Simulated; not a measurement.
# Eu2Tl4C4, PBE +U: a self-consistent calculation at fixed positions

Program: an electronic-structure code (development build), plane waves with its own PAW datasets. The cell is a known structure type with other elements put in, at an estimated volume. It was generated, and needn't be a real material.

## Input

Lengths are in Å, energies in eV and positions fractional. Keys for the starting density, mixing and convergence are left out.

```yaml
crystal:
  lattice:
    - [4.30762532, 7.46102575, 0.0]
    - [-2.15381266, 3.73051287, 0.0]
    - [0.0, 0.0, 7.48263478]
  atoms:
    - { symbol: Eu, position: [0.0, 0.0, 0.0] }
    - { symbol: Eu, position: [0.5, 0.0, 0.0] }
    - { symbol: Tl, position: [0.166665, 0.33334, 0.2684] }
    - { symbol: Tl, position: [0.666665, 0.33334, 0.2684] }
    - { symbol: Tl, position: [0.333335, 0.66666, 0.7316] }
    - { symbol: Tl, position: [0.833335, 0.66666, 0.7316] }
    - { symbol: C, position: [0.166665, 0.33334, 0.6383] }
    - { symbol: C, position: [0.666665, 0.33334, 0.6383] }
    - { symbol: C, position: [0.333335, 0.66666, 0.3617] }
    - { symbol: C, position: [0.833335, 0.66666, 0.3617] }
kpoints:
  mp_grid: { grid: [3, 5, 3], shift: [0.0, 0.0, 0.0] }
magnetization:
  spin_polarized: true
scf:
  occupations: { method: fermi_dirac }
hamiltonian:
  pseudopotentials: { kind: paw }
  xc: pbe
  hubbard:
    projectors: all-electron-ortho-atomic
    sites: [{ species: Eu, l: f, u_eff: 5.02 }]
total_charge: 1
basis:
  ecutwfc: 420
```

## Result

- Free energy: -64304.5272 eV per cell, -6430.4527 eV per atom (its zero depends on the PAW datasets)
- Energy extrapolated to zero smearing: -64304.4058 eV per cell
- Valence electrons: 101
- k-points at the start of the run: 23
- Spin: collinear
- Total spin moment of the cell: about 14.3 μB

Electrons near each atom are the smooth valence density's integral over a sphere (radii in Å: Eu 1.40, Tl 1.40, C 1.06). The spheres may overlap, only waves up to 11 Å⁻¹ are summed, and the values aren't ionic charges. The spin moments are the program's own, from other spheres that don't overlap.

| Atom | Electrons | Spin moment, μB |
|---|---|---|
| Eu 1 | 14.81 | 6.94 |
| Eu 2 | 14.81 | 6.94 |
| Tl 3 | 11.25 | 0.00 |
| Tl 4 | 11.25 | 0.00 |
| Tl 5 | 11.25 | 0.00 |
| Tl 6 | 11.25 | 0.00 |
| C 7 | 3.12 | -0.01 |
| C 8 | 3.12 | -0.01 |
| C 9 | 3.12 | -0.01 |
| C 10 | 3.12 | -0.01 |

Long-wave Fourier components of the smooth valence density, as its integral over the cell times exp(-iG·r), in electrons:

| h k l | d, Å | Re | Im |
|---|---|---|---|
| 0 0 1 | 7.483 | 15.3 | 0.00 |
| 0 0 2 | 3.741 | -11.8 | 0.00 |
| 2 0 0 | 3.731 | 0.58 | 0.00 |
| 0 1 0 | 3.731 | 0.58 | 0.00 |
| 2 1 0 | 3.731 | 0.57 | 0.00 |
| 2 0 1 | 3.339 | 6.43 | 0.00 |
| 2 0 -1 | 3.339 | 45.8 | 0.00 |
| 0 1 1 | 3.339 | 6.43 | 0.00 |
| 0 1 -1 | 3.339 | 45.8 | 0.00 |
| 2 1 1 | 3.339 | 45.8 | 0.00 |
| 2 1 -1 | 3.339 | 6.43 | 0.00 |
| 2 0 2 | 2.642 | 27.8 | 0.00 |
| 2 0 -2 | 2.642 | 31.6 | 0.00 |
| 0 1 2 | 2.642 | 27.8 | 0.00 |

This state isn't known to be the ground state.
